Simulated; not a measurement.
# Tl2Se4Al2, Hartree-Fock: a self-consistent calculation at fixed positions

Program: an electronic-structure code (development build), plane waves with its own PAW datasets. The cell is strained, with displaced atoms. It was generated, and needn't be a real material.

## Input

Lengths are in Å, energies in eV and positions fractional. Keys for the starting density, mixing and convergence are left out.

```yaml
crystal:
  lattice:
    - [-0.002194, -0.000823, 6.155874]
    - [3.956568, -3.952164, 3.077056]
    - [3.951422, 3.944824, -3.079877]
  atoms:
    - { symbol: Tl, position: [0.257649, 0.977861, 0.016851] }
    - { symbol: Tl, position: [0.735018, 0.998305, 0.008551] }
    - { symbol: Se, position: [0.653585, 0.525412, 0.801514] }
    - { symbol: Se, position: [0.180279, 0.182066, 0.506143] }
    - { symbol: Se, position: [0.348524, 0.503739, 0.162755] }
    - { symbol: Se, position: [0.840199, 0.828418, 0.499471] }
    - { symbol: Al, position: [0.786318, 0.516398, 0.536677] }
    - { symbol: Al, position: [0.271557, 0.517429, 0.490112] }
kpoints:
  mp_grid: { grid: [3, 2, 2], shift: [0, 0, 0] }
magnetization:
  spin_polarized: false
scf:
  occupations: { method: fermi_dirac }
hamiltonian:
  pseudopotentials: { kind: paw }
  xc: hf
basis:
  ecutwfc: 420
```

## Result

The hybrid ran on the mesh above. Its free energy and density were then corrected to a 4×3×3 mesh, by adding the change that a PBE run showed between the two meshes.

- Free energy: -45399.7509 eV per cell, -5674.9689 eV per atom (its zero depends on the PAW datasets)
- Valence electrons: 96
- k-points at the start of the run: 8
- Spin: not polarised

Electrons near each atom are the smooth valence density's integral over a sphere (radii in Å: Tl 1.40, Se 1.40, Al 1.40). The spheres may overlap, only waves up to 11 Å⁻¹ are summed, and the values aren't ionic charges.

| Atom | Electrons |
|---|---|
| Tl 1 | 11.19 |
| Tl 2 | 11.18 |
| Se 3 | 15.40 |
| Se 4 | 15.20 |
| Se 5 | 15.22 |
| Se 6 | 15.29 |
| Al 7 | 2.49 |
| Al 8 | 2.35 |

Long-wave Fourier components of the smooth valence density, as its integral over the cell times exp(-iG·r), in electrons:

| h k l | d, Å | Re | Im |
|---|---|---|---|
| 0 1 0 | 5.593 | 1.77 | 4.04 |
| 0 0 1 | 5.582 | 0.95 | 0.45 |
| 1 0 -1 | 4.859 | -0.68 | -1.10 |
| 1 1 0 | 4.856 | -1.73 | 0.14 |
| 1 1 -1 | 4.856 | 0.30 | 2.15 |
| 1 0 0 | 4.854 | -3.82 | -0.82 |
| 0 1 1 | 3.954 | -3.48 | -0.14 |
| 0 1 -1 | 3.948 | -1.36 | 4.58 |
| 2 1 -1 | 3.078 | 29.1 | -10.4 |
| 1 -1 -1 | 3.068 | -33.7 | 0.48 |
| 1 2 0 | 3.067 | -31.0 | 4.94 |
| 1 -1 0 | 3.066 | 34.3 | 0.57 |
| 1 2 -1 | 3.065 | 36.1 | -6.24 |
| 1 0 -2 | 3.065 | 32.6 | -5.47 |

This state isn't known to be the ground state.
